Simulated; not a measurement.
# BaGd2NiO5, PBE: a self-consistent calculation at fixed positions

Program: an electronic-structure code (development build), plane waves with its own PAW datasets. The cell is disordered. It was generated, and needn't be a real material.

## Input

Lengths are in Å, energies in eV and positions fractional. Keys for the starting density, mixing and convergence are left out.

```yaml
crystal:
  lattice:
    - [5.587017, 0.765411, 0.049014]
    - [-0.075473, 4.283615, -0.574811]
    - [0.863545, 0.008692, 5.773864]
  atoms:
    - { symbol: Ba, position: [0.814953, 0.763641, 0.2873] }
    - { symbol: Gd, position: [0.835221, 0.38985, 0.745593] }
    - { symbol: Gd, position: [0.332049, 0.394933, 0.390513] }
    - { symbol: Ni, position: [0.324586, 0.927175, 0.022181] }
    - { symbol: O, position: [0.473362, 0.721731, 0.697905] }
    - { symbol: O, position: [0.524062, 0.075557, 0.642768] }
    - { symbol: O, position: [0.401141, 0.456254, 0.976013] }
    - { symbol: O, position: [0.115693, 0.869947, 0.641677] }
    - { symbol: O, position: [0.00103, 0.960192, 0.922887] }
kpoints:
  mp_grid: { grid: [3, 4, 3], shift: [0.5, 0.0, 0.5] }
magnetization:
  spin_polarized: false
scf:
  occupations: { method: fermi_dirac }
  lower_state_search: "off"
hamiltonian:
  pseudopotentials: { kind: paw }
  xc: pbe
basis:
  ecutwfc: 420
```

## Result

- Free energy: -33272.7186 eV per cell, -3696.9687 eV per atom (its zero depends on the PAW datasets)
- Energy extrapolated to zero smearing: -33271.8798 eV per cell
- Valence electrons: 94
- k-points at the start of the run: 19
- Spin: not polarised

Electrons near each atom are the smooth valence density's integral over a sphere (radii in Å: Ba 1.40, Gd 1.40, Ni 1.38, O 0.95). The spheres may overlap, only waves up to 11 Å⁻¹ are summed, and the values aren't ionic charges.

| Atom | Electrons |
|---|---|
| Ba 1 | 7.52 |
| Gd 2 | 15.89 |
| Gd 3 | 15.94 |
| Ni 4 | 17.71 |
| O 5 | 5.56 |
| O 6 | 5.55 |
| O 7 | 5.51 |
| O 8 | 5.53 |
| O 9 | 5.57 |

Long-wave Fourier components of the smooth valence density, as its integral over the cell times exp(-iG·r), in electrons:

| h k l | d, Å | Re | Im |
|---|---|---|---|
| 0 0 1 | 5.699 | 4.28 | 13.5 |
| 1 0 0 | 5.516 | -10.2 | -15.4 |
| 1 0 1 | 4.359 | -12.4 | -1.56 |
| 0 1 0 | 4.243 | 0.88 | 2.00 |
| 0 1 -1 | 3.685 | 13.1 | 7.69 |
| 1 0 -1 | 3.659 | 11.9 | -12.5 |
| 1 1 0 | 3.616 | 6.31 | -8.62 |
| 0 1 1 | 3.177 | 16.4 | 9.19 |
| 1 -1 0 | 3.157 | -3.13 | -10.1 |
| 1 1 -1 | 3.077 | -10.3 | -28.2 |
| 1 -1 1 | 3.051 | -3.75 | -26.6 |
| 1 1 1 | 3.030 | 24.6 | -7.72 |
| 0 0 2 | 2.849 | 3.30 | 0.75 |
| 2 0 0 | 2.758 | -5.62 | 29.5 |

This state isn't known to be the ground state.
